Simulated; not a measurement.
# B4Gd2Co4, PBE: a self-consistent calculation at fixed positions

Program: an electronic-structure code (development build), plane waves with its own PAW datasets. The cell is strained, with displaced atoms. It was generated, and needn't be a real material.

## Input

Lengths are in Å, energies in eV and positions fractional. Keys for the starting density, mixing and convergence are left out.

```yaml
crystal:
  lattice:
    - [-1.940825, 1.814011, 4.908448]
    - [3.720141, -0.199657, 0.013971]
    - [-0.399314, 7.107346, -0.091786]
  atoms:
    - { symbol: B, position: [0.770062, 0.384305, 0.31152] }
    - { symbol: B, position: [0.751097, 0.355393, 0.808412] }
    - { symbol: B, position: [0.284502, 0.646438, 0.173341] }
    - { symbol: B, position: [0.252458, 0.656844, 0.696735] }
    - { symbol: Gd, position: [0.015015, 0.047737, 0.009241] }
    - { symbol: Gd, position: [0.014876, 0.044746, 0.490733] }
    - { symbol: Co, position: [0.510142, 0.235441, 0.621473] }
    - { symbol: Co, position: [0.501856, 0.287538, 0.130383] }
    - { symbol: Co, position: [0.508467, 0.739739, 0.873256] }
    - { symbol: Co, position: [0.494089, 0.75188, 0.385434] }
kpoints:
  mp_grid: { grid: [4, 5, 3], shift: [0.0, 0.5, 0.0] }
magnetization:
  spin_polarized: false
scf:
  occupations: { method: fermi_dirac }
  lower_state_search: "off"
hamiltonian:
  pseudopotentials: { kind: paw }
  xc: pbe
basis:
  ecutwfc: 420
```

## Result

- Free energy: -39781.0379 eV per cell, -3978.1038 eV per atom (its zero depends on the PAW datasets)
- Energy extrapolated to zero smearing: -39780.1534 eV per cell
- Valence electrons: 116
- k-points at the start of the run: 31
- Spin: not polarised

Electrons near each atom are the smooth valence density's integral over a sphere (radii in Å: B 1.15, Gd 1.40, Co 1.39). The spheres may overlap, only waves up to 11 Å⁻¹ are summed, and the values aren't ionic charges.

| Atom | Electrons |
|---|---|
| B 1 | 2.65 |
| B 2 | 2.65 |
| B 3 | 2.78 |
| B 4 | 2.67 |
| Gd 5 | 15.92 |
| Gd 6 | 15.90 |
| Co 7 | 17.01 |
| Co 8 | 17.02 |
| Co 9 | 17.04 |
| Co 10 | 16.98 |

Long-wave Fourier components of the smooth valence density, as its integral over the cell times exp(-iG·r), in electrons:

| h k l | d, Å | Re | Im |
|---|---|---|---|
| 0 0 1 | 6.713 | -1.16 | -1.42 |
| 1 0 0 | 4.937 | -31.9 | -1.29 |
| 1 0 1 | 4.760 | -0.43 | -1.64 |
| 1 0 -1 | 3.486 | 2.34 | 1.55 |
| 0 1 0 | 3.474 | 15.7 | -6.11 |
| 1 -1 0 | 3.461 | 19.9 | 5.16 |
| 1 -1 1 | 3.378 | 4.40 | -3.36 |
| 0 0 2 | 3.357 | 19.5 | -0.21 |
| 1 0 2 | 3.304 | 17.9 | -1.84 |
| 0 1 1 | 3.100 | -5.00 | 1.25 |
| 0 1 -1 | 3.070 | -2.41 | -1.41 |
| 1 -1 -1 | 2.843 | 5.25 | 3.68 |
| 1 -1 2 | 2.710 | -24.1 | 5.35 |
| 2 0 1 | 2.598 | 1.57 | -1.66 |

This state isn't known to be the ground state.
